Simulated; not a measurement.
# GeCdLi2, PBEsol: a self-consistent calculation at fixed positions

Program: an electronic-structure code (development build), plane waves with its own PAW datasets. The cell is a known structure type with other elements put in, at an estimated volume, with no exact symmetry. It was generated, and needn't be a real material.

## Input

Lengths are in Å, energies in eV and positions fractional. Keys for the starting density, mixing and convergence are left out.

```yaml
crystal:
  lattice:
    - [-0.12757213, 3.16150066, 3.30345457]
    - [3.16010594, -0.03028767, 3.20616913]
    - [3.15409444, 3.0582047, -0.02427617]
  atoms:
    - { symbol: Ge, position: [0.510149, 0.47857, 0.490761] }
    - { symbol: Cd, position: [0.009616, 0.009808, 0.99585] }
    - { symbol: Li, position: [0.238422, 0.250859, 0.264193] }
    - { symbol: Li, position: [0.759489, 0.718058, 0.756702] }
kpoints:
  mp_grid: { grid: [5, 5, 5], shift: [0.0, 0.5, 0.5] }
magnetization:
  spin_polarized: false
scf:
  occupations: { method: methfessel_paxton, width: 0.0197 }
  lower_state_search: "off"
hamiltonian:
  pseudopotentials: { kind: paw }
  xc: pbesol
basis:
  ecutwfc: 420
```

## Result

- Free energy: -12844.5609 eV per cell, -3211.1402 eV per atom (its zero depends on the PAW datasets)
- Energy extrapolated to zero smearing: -12844.5608 eV per cell
- Valence electrons: 40
- k-points at the start of the run: 63
- Spin: not polarised

Electrons near each atom are the smooth valence density's integral over a sphere (radii in Å: Ge 1.40, Cd 1.40, Li 1.40). The spheres may overlap, only waves up to 11 Å⁻¹ are summed, and the values aren't ionic charges.

| Atom | Electrons |
|---|---|
| Ge 1 | 12.75 |
| Cd 2 | 18.78 |
| Li 3 | 2.86 |
| Li 4 | 2.87 |

Long-wave Fourier components of the smooth valence density, as its integral over the cell times exp(-iG·r), in electrons:

| h k l | d, Å | Re | Im |
|---|---|---|---|
| 1 0 0 | 3.824 | 4.76 | -0.23 |
| 0 1 0 | 3.676 | 4.02 | -2.42 |
| 0 0 1 | 3.660 | 4.29 | -0.22 |
| 1 1 1 | 3.627 | 4.62 | -2.81 |
| 1 1 0 | 3.265 | 20.3 | -1.43 |
| 0 1 1 | 3.217 | 20.1 | 1.30 |
| 1 0 1 | 3.122 | 19.9 | -0.30 |
| 1 0 -1 | 2.335 | 22.2 | -1.70 |
| 1 -1 0 | 2.288 | 21.7 | -1.85 |
| 2 1 1 | 2.281 | 21.7 | -1.00 |
| 1 2 1 | 2.251 | 21.1 | 0.83 |
| 0 1 -1 | 2.232 | 21.4 | 0.19 |
| 1 1 2 | 2.196 | 21.0 | 0.65 |
| 2 1 0 | 1.998 | 1.73 | -1.73 |

This state isn't known to be the ground state.
